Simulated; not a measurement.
# ZnNiCu2, r2SCAN: a self-consistent calculation at fixed positions

Program: an electronic-structure code (development build), plane waves with its own PAW datasets. The cell is strained, with displaced atoms. It was generated, and needn't be a real material.

## Input

Lengths are in Å, energies in eV and positions fractional. Keys for the starting density, mixing and convergence are left out.

```yaml
crystal:
  lattice:
    - [3.577795, -0.0327, -0.017042]
    - [-0.0327, 3.757894, -0.039311]
    - [-0.017042, -0.039311, 3.69293]
  atoms:
    - { symbol: Zn, position: [0.502236, 0.529442, 0.001551] }
    - { symbol: Ni, position: [0.014873, 0.002024, 0.037014] }
    - { symbol: Cu, position: [0.006314, 0.480452, 0.48342] }
    - { symbol: Cu, position: [0.49888, 0.051728, 0.514018] }
kpoints:
  mp_grid: { grid: [5, 5, 5], shift: [0.0, 0.0, 0.0] }
magnetization:
  spin_polarized: false
scf:
  occupations: { method: fermi_dirac }
  lower_state_search: "off"
hamiltonian:
  pseudopotentials: { kind: paw }
  xc: r2scan
basis:
  ecutwfc: 500
```

## Result

- Free energy: -22433.5340 eV per cell, -5608.3835 eV per atom (its zero depends on the PAW datasets)
- Energy extrapolated to zero smearing: -22433.5068 eV per cell
- Valence electrons: 68
- k-points at the start of the run: 63
- Spin: not polarised

Electrons near each atom are the smooth valence density's integral over a sphere (radii in Å: Zn 1.40, Ni 1.38, Cu 1.40). The spheres may overlap, only waves up to 11 Å⁻¹ are summed, and the values aren't ionic charges.

| Atom | Electrons |
|---|---|
| Zn 1 | 11.56 |
| Ni 2 | 17.70 |
| Cu 3 | 18.75 |
| Cu 4 | 18.74 |

Long-wave Fourier components of the smooth valence density, as the integral over the cell of the density times exp(-iG·r), in electrons:

| h k l | d, Å | Re | Im |
|---|---|---|---|
| 0 1 0 | 3.757 | 5.01 | -5.50 |
| 0 0 1 | 3.692 | -7.66 | -3.79 |
| 1 0 0 | 3.577 | 5.43 | -1.98 |
| 0 1 -1 | 2.662 | 5.12 | 7.67 |
| 1 -1 0 | 2.614 | -6.00 | -1.94 |
| 0 1 1 | 2.606 | 5.43 | 6.96 |
| 1 0 -1 | 2.582 | 4.81 | 5.01 |
| 1 1 0 | 2.568 | -6.22 | 0.25 |
| 1 0 1 | 2.557 | 4.15 | -5.79 |
| 1 -1 1 | 2.141 | 40.7 | -0.13 |
| 1 1 -1 | 2.130 | 41.0 | -2.84 |
| 1 -1 -1 | 2.126 | 39.8 | 4.58 |
| 1 1 1 | 2.087 | 39.0 | -7.43 |
| 0 2 0 | 1.878 | 34.7 | -6.34 |

This state isn't known to be the ground state. Spin polarisation was switched off, and a magnetic state may lie much lower.
